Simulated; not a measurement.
# MnNb7O24K8, r2SCAN: a self-consistent calculation at fixed positions

Program: an electronic-structure code (development build), plane waves with its own PAW datasets. The cell is a crystal's, with a point defect. It was generated, and needn't be a real material.

## Input

Lengths are in Å, energies in eV and positions fractional. Keys for the starting density, mixing and convergence are left out.

```yaml
crystal:
  lattice:
    - [8.01510845, 0.0, 0.0]
    - [0.0, 8.01510845, 0.0]
    - [0.0, 0.0, 8.01510845]
  atoms:
    - { symbol: Mn, position: [0.0, 0.0, 0.0], spin: 3.0 }
    - { symbol: Nb, position: [0.0, 0.0, 0.5] }
    - { symbol: Nb, position: [0.0, 0.5, 0.0] }
    - { symbol: Nb, position: [0.0, 0.5, 0.5] }
    - { symbol: Nb, position: [0.5, 0.0, 0.0] }
    - { symbol: Nb, position: [0.5, 0.0, 0.5] }
    - { symbol: Nb, position: [0.5, 0.5, 0.0] }
    - { symbol: Nb, position: [0.5, 0.5, 0.5] }
    - { symbol: O, position: [0.255057156, 0.0, 0.0] }
    - { symbol: O, position: [0.25, 0.0, 0.5] }
    - { symbol: O, position: [0.25, 0.5, 0.0] }
    - { symbol: O, position: [0.25, 0.5, 0.5] }
    - { symbol: O, position: [0.744942844, 0.0, 0.0] }
    - { symbol: O, position: [0.75, 0.0, 0.5] }
    - { symbol: O, position: [0.75, 0.5, 0.0] }
    - { symbol: O, position: [0.75, 0.5, 0.5] }
    - { symbol: O, position: [0.0, 0.255057156, 0.0] }
    - { symbol: O, position: [0.0, 0.25, 0.5] }
    - { symbol: O, position: [0.0, 0.744942844, 0.0] }
    - { symbol: O, position: [0.0, 0.75, 0.5] }
    - { symbol: O, position: [0.5, 0.25, 0.0] }
    - { symbol: O, position: [0.5, 0.25, 0.5] }
    - { symbol: O, position: [0.5, 0.75, 0.0] }
    - { symbol: O, position: [0.5, 0.75, 0.5] }
    - { symbol: O, position: [0.0, 0.0, 0.255057156] }
    - { symbol: O, position: [0.0, 0.0, 0.744942844] }
    - { symbol: O, position: [0.0, 0.5, 0.25] }
    - { symbol: O, position: [0.0, 0.5, 0.75] }
    - { symbol: O, position: [0.5, 0.0, 0.25] }
    - { symbol: O, position: [0.5, 0.0, 0.75] }
    - { symbol: O, position: [0.5, 0.5, 0.25] }
    - { symbol: O, position: [0.5, 0.5, 0.75] }
    - { symbol: K, position: [0.25, 0.25, 0.25] }
    - { symbol: K, position: [0.25, 0.25, 0.75] }
    - { symbol: K, position: [0.25, 0.75, 0.25] }
    - { symbol: K, position: [0.25, 0.75, 0.75] }
    - { symbol: K, position: [0.75, 0.25, 0.25] }
    - { symbol: K, position: [0.75, 0.25, 0.75] }
    - { symbol: K, position: [0.75, 0.75, 0.25] }
    - { symbol: K, position: [0.75, 0.75, 0.75] }
kpoints:
  mp_grid: { grid: [3, 3, 3], shift: [0.0, 0.0, 0.0] }
magnetization:
  spin_polarized: true
scf:
  occupations: { method: fermi_dirac }
hamiltonian:
  pseudopotentials: { kind: paw }
  xc: r2scan
basis:
  ecutwfc: 500
total_charge: -1
```

## Result

- Free energy: -61869.0315 eV per cell, -1546.7258 eV per atom (its zero depends on the PAW datasets)
- Energy extrapolated to zero smearing: -61869.0220 eV per cell
- Valence electrons: 323
- k-points at the start of the run: 4
- Spin: collinear

Electrons near each atom are the smooth valence density's integral over a sphere (radii in Å: Mn 1.40, Nb 1.40, O 0.95, K 1.40). The spheres may overlap, only waves up to 11 Å⁻¹ are summed, and the values aren't ionic charges. The spin moments are the program's own, from other spheres that don't overlap.

| Atom | Electrons | Spin moment, μB |
|---|---|---|
| Mn 1 | 14.52 | 2.75 |
| Nb 2 | 11.94 | 0.00 |
| Nb 3 | 11.94 | 0.00 |
| Nb 4 | 11.84 | 0.00 |
| Nb 5 | 11.94 | 0.00 |
| Nb 6 | 11.84 | 0.00 |
| Nb 7 | 11.84 | 0.00 |
| Nb 8 | 11.84 | 0.00 |
| O 9 | 5.70 | -0.02 |
| O 10 | 5.79 | 0.00 |
| O 11 | 5.79 | 0.00 |
| O 12 | 5.79 | 0.00 |
| O 13 | 5.70 | -0.02 |
| O 14 | 5.79 | 0.00 |
| O 15 | 5.79 | 0.00 |
| O 16 | 5.79 | 0.00 |
| O 17 | 5.70 | -0.02 |
| O 18 | 5.79 | 0.00 |
| O 19 | 5.70 | -0.02 |
| O 20 | 5.79 | 0.00 |
| O 21 | 5.79 | 0.00 |
| O 22 | 5.79 | 0.00 |
| O 23 | 5.79 | 0.00 |
| O 24 | 5.79 | 0.00 |
| O 25 | 5.70 | -0.02 |
| O 26 | 5.70 | -0.02 |
| O 27 | 5.79 | 0.00 |
| O 28 | 5.79 | 0.00 |
| O 29 | 5.79 | 0.00 |
| O 30 | 5.79 | 0.00 |
| O 31 | 5.79 | 0.00 |
| O 32 | 5.79 | 0.00 |
| K 33 | 7.93 | 0.00 |
| K 34 | 7.93 | 0.00 |
| K 35 | 7.93 | 0.00 |
| K 36 | 7.93 | 0.00 |
| K 37 | 7.93 | 0.00 |
| K 38 | 7.93 | 0.00 |
| K 39 | 7.93 | 0.00 |
| K 40 | 7.93 | 0.00 |

Long-wave Fourier components of the smooth valence density, as its integral over the cell times exp(-iG·r), in electrons:

| h k l | d, Å | Re | Im |
|---|---|---|---|
| 0 0 1 | 8.015 | 2.15 | 0.00 |
| 0 1 0 | 8.015 | 2.15 | 0.00 |
| 1 0 0 | 8.015 | 2.15 | 0.00 |
| 0 1 1 | 5.668 | 2.03 | 0.00 |
| 0 1 -1 | 5.668 | 2.03 | 0.00 |
| 1 0 1 | 5.668 | 2.03 | 0.00 |
| 1 0 -1 | 5.668 | 2.03 | 0.00 |
| 1 1 0 | 5.668 | 2.03 | 0.00 |
| 1 -1 0 | 5.668 | 2.03 | 0.00 |
| 1 1 1 | 4.628 | 1.95 | 0.00 |
| 1 1 -1 | 4.628 | 1.95 | 0.00 |
| 1 -1 1 | 4.628 | 1.95 | 0.00 |
| 1 -1 -1 | 4.628 | 1.95 | 0.00 |
| 0 0 2 | 4.008 | 62.1 | 0.00 |

This state isn't known to be the ground state.
